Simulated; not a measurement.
# Pb2V2O6, PBE +U: a self-consistent calculation at fixed positions

Program: an electronic-structure code (development build), plane waves with its own PAW datasets. The cell matches entry 4004043 of the Crystallography Open Database, at 1.002 times its volume per atom.

## Input

Lengths are in Å, energies in eV and positions fractional. Keys for the starting density, mixing and convergence are left out.

```yaml
crystal:
  lattice:
    - [3.80934339, 3.80934339, 0.0]
    - [3.80934339, -3.80934339, 0.0]
    - [0.0, 0.0, 4.70082266]
  atoms:
    - { symbol: Pb, position: [0.0, 0.0, 0.0] }
    - { symbol: Pb, position: [0.5, 0.5, 0.0] }
    - { symbol: V, position: [0.0, 0.5, 0.5674], spin: 2.0 }
    - { symbol: V, position: [0.5, 0.0, 0.5674], spin: -2.0 }
    - { symbol: O, position: [0.0, 0.5, 0.2102] }
    - { symbol: O, position: [0.5, 0.0, 0.2102] }
    - { symbol: O, position: [0.25, 0.25, 0.6915] }
    - { symbol: O, position: [0.75, 0.75, 0.6915] }
    - { symbol: O, position: [0.25, 0.75, 0.6915] }
    - { symbol: O, position: [0.75, 0.25, 0.6915] }
kpoints:
  mp_grid: { grid: [4, 4, 4], shift: [0.5, 0.5, 0.0] }
magnetization:
  spin_polarized: true
scf:
  occupations: { method: gaussian, width: 0.0126 }
hamiltonian:
  pseudopotentials: { kind: paw }
  xc: pbe
  hubbard:
    projectors: all-electron-ortho-atomic
    sites: [{ species: V, l: d, u: 6.43, j: 0.65 }]
basis:
  ecutwfc: 420
```

## Result

- Free energy: -33036.8373 eV per cell, -3303.6837 eV per atom (its zero depends on the PAW datasets)
- Energy extrapolated to zero smearing: -33036.8373 eV per cell
- Valence electrons: 90
- k-points at the start of the run: 9
- Spin: collinear
- Total spin moment of the cell: about 0.0 μB

Electrons near each atom are the smooth valence density's integral over a sphere (radii in Å: Pb 1.40, V 1.40, O 0.95). The spheres may overlap, only waves up to 11 Å⁻¹ are summed, and the values aren't ionic charges. The spin moments are the program's own, from other spheres that don't overlap.

| Atom | Electrons | Spin moment, μB |
|---|---|---|
| Pb 1 | 11.94 | 0.00 |
| Pb 2 | 11.94 | 0.00 |
| V 3 | 13.24 | 0.74 |
| V 4 | 13.24 | -0.74 |
| O 5 | 5.70 | -0.08 |
| O 6 | 5.70 | 0.08 |
| O 7 | 5.73 | 0.00 |
| O 8 | 5.73 | 0.00 |
| O 9 | 5.73 | 0.00 |
| O 10 | 5.73 | 0.00 |

Long-wave Fourier components of the smooth valence density, as its integral over the cell times exp(-iG·r), in electrons:

| h k l | d, Å | Re | Im |
|---|---|---|---|
| 0 0 1 | 4.701 | -3.24 | 18.1 |
| 1 1 0 | 3.809 | -10.4 | 0.00 |
| 1 -1 0 | 3.809 | -10.4 | 0.00 |
| 1 1 1 | 2.960 | 27.3 | 1.97 |
| 1 1 -1 | 2.960 | 27.3 | -1.97 |
| 1 -1 1 | 2.960 | 27.3 | 1.97 |
| 1 -1 -1 | 2.960 | 27.3 | -1.97 |
| 0 2 0 | 2.694 | 19.8 | 0.00 |
| 2 0 0 | 2.694 | 19.8 | 0.00 |
| 0 0 2 | 2.350 | 2.56 | -23.8 |
| 0 2 1 | 2.337 | 5.93 | -15.5 |
| 0 2 -1 | 2.337 | 5.93 | 15.5 |
| 2 0 1 | 2.337 | 5.93 | -15.5 |
| 2 0 -1 | 2.337 | 5.93 | 15.5 |

This state isn't known to be the ground state.
